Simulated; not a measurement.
# CdSb3SSm2Te6, r2SCAN: a self-consistent calculation at fixed positions

Program: an electronic-structure code (development build), plane waves with its own PAW datasets. The cell is a stack of two films. It was generated, and needn't be a real material.

## Input

Lengths are in Å, energies in eV and positions fractional. Keys for the starting density, mixing and convergence are left out.

```yaml
crystal:
  lattice:
    - [4.553285, 0.030915, -0.002634]
    - [-0.030958, -4.721359, -0.04653]
    - [-0.010254, 0.180899, 17.944498]
  atoms:
    - { symbol: Cd, position: [0.589641, 0.158703, 0.239314] }
    - { symbol: Sb, position: [0.177806, 0.697197, 0.214288] }
    - { symbol: Sb, position: [0.122948, 0.152461, 0.067834] }
    - { symbol: Sb, position: [0.664433, 0.678926, 0.075914] }
    - { symbol: S, position: [0.138657, 0.675909, 0.08392] }
    - { symbol: Sm, position: [0.051515, 0.078219, 0.920303] }
    - { symbol: Sm, position: [0.51546, 0.598864, 0.702566] }
    - { symbol: Te, position: [0.036692, 0.085389, 0.760793] }
    - { symbol: Te, position: [0.565988, 0.631289, 0.861506] }
    - { symbol: Te, position: [0.046622, 0.575846, 0.582725] }
    - { symbol: Te, position: [0.049625, 0.11924, 0.396279] }
    - { symbol: Te, position: [0.588067, 0.602251, 0.400664] }
    - { symbol: Te, position: [0.540055, 0.061578, 0.58081] }
kpoints:
  mp_grid: { grid: [4, 4, 1], shift: [0.0, 0.0, 0.5] }
magnetization:
  spin_polarized: false
scf:
  occupations: { method: fermi_dirac, width: 0.0687 }
  lower_state_search: standard
hamiltonian:
  pseudopotentials: { kind: paw }
  xc: r2scan
basis:
  ecutwfc: 500
```

## Result

- Free energy: -87145.9346 eV per cell, -6703.5334 eV per atom (its zero depends on the PAW datasets)
- Energy extrapolated to zero smearing: -87145.8314 eV per cell
- Valence electrons: 199
- k-points at the start of the run: 10
- Spin: not polarised

Electrons near each atom are the smooth valence density's integral over a sphere (radii in Å: Cd 1.40, Sb 1.40, S 1.32, Sm 1.40, Te 1.40). The spheres may overlap, only waves up to 11 Å⁻¹ are summed, and the values aren't ionic charges.

| Atom | Electrons |
|---|---|
| Cd 1 | 18.56 |
| Sb 2 | 13.08 |
| Sb 3 | 13.47 |
| Sb 4 | 13.40 |
| S 5 | 6.20 |
| Sm 6 | 13.77 |
| Sm 7 | 13.70 |
| Te 8 | 14.19 |
| Te 9 | 14.21 |
| Te 10 | 14.03 |
| Te 11 | 13.90 |
| Te 12 | 13.90 |
| Te 13 | 14.00 |

Long-wave Fourier components of the smooth valence density, as its integral over the cell times exp(-iG·r), in electrons:

| h k l | d, Å | Re | Im |
|---|---|---|---|
| 0 0 1 | 17.942 | 3.83 | -2.92 |
| 0 0 2 | 8.971 | -8.93 | -11.3 |
| 0 0 3 | 5.981 | -1.24 | -2.32 |
| 0 1 0 | 4.720 | 7.83 | 5.86 |
| 0 1 -1 | 4.588 | 13.7 | 8.07 |
| 1 0 0 | 4.553 | -2.64 | -1.12 |
| 0 1 1 | 4.543 | 0.95 | -0.66 |
| 0 0 4 | 4.486 | -16.4 | -6.55 |
| 1 0 -1 | 4.415 | 10.7 | -8.84 |
| 1 0 1 | 4.412 | 10.4 | -1.63 |
| 0 1 -2 | 4.212 | -10.2 | -4.77 |
| 0 1 2 | 4.143 | 8.12 | 9.07 |
| 1 0 -2 | 4.062 | 23.9 | -4.00 |
| 1 0 2 | 4.058 | 9.36 | 2.79 |

This state isn't known to be the ground state.
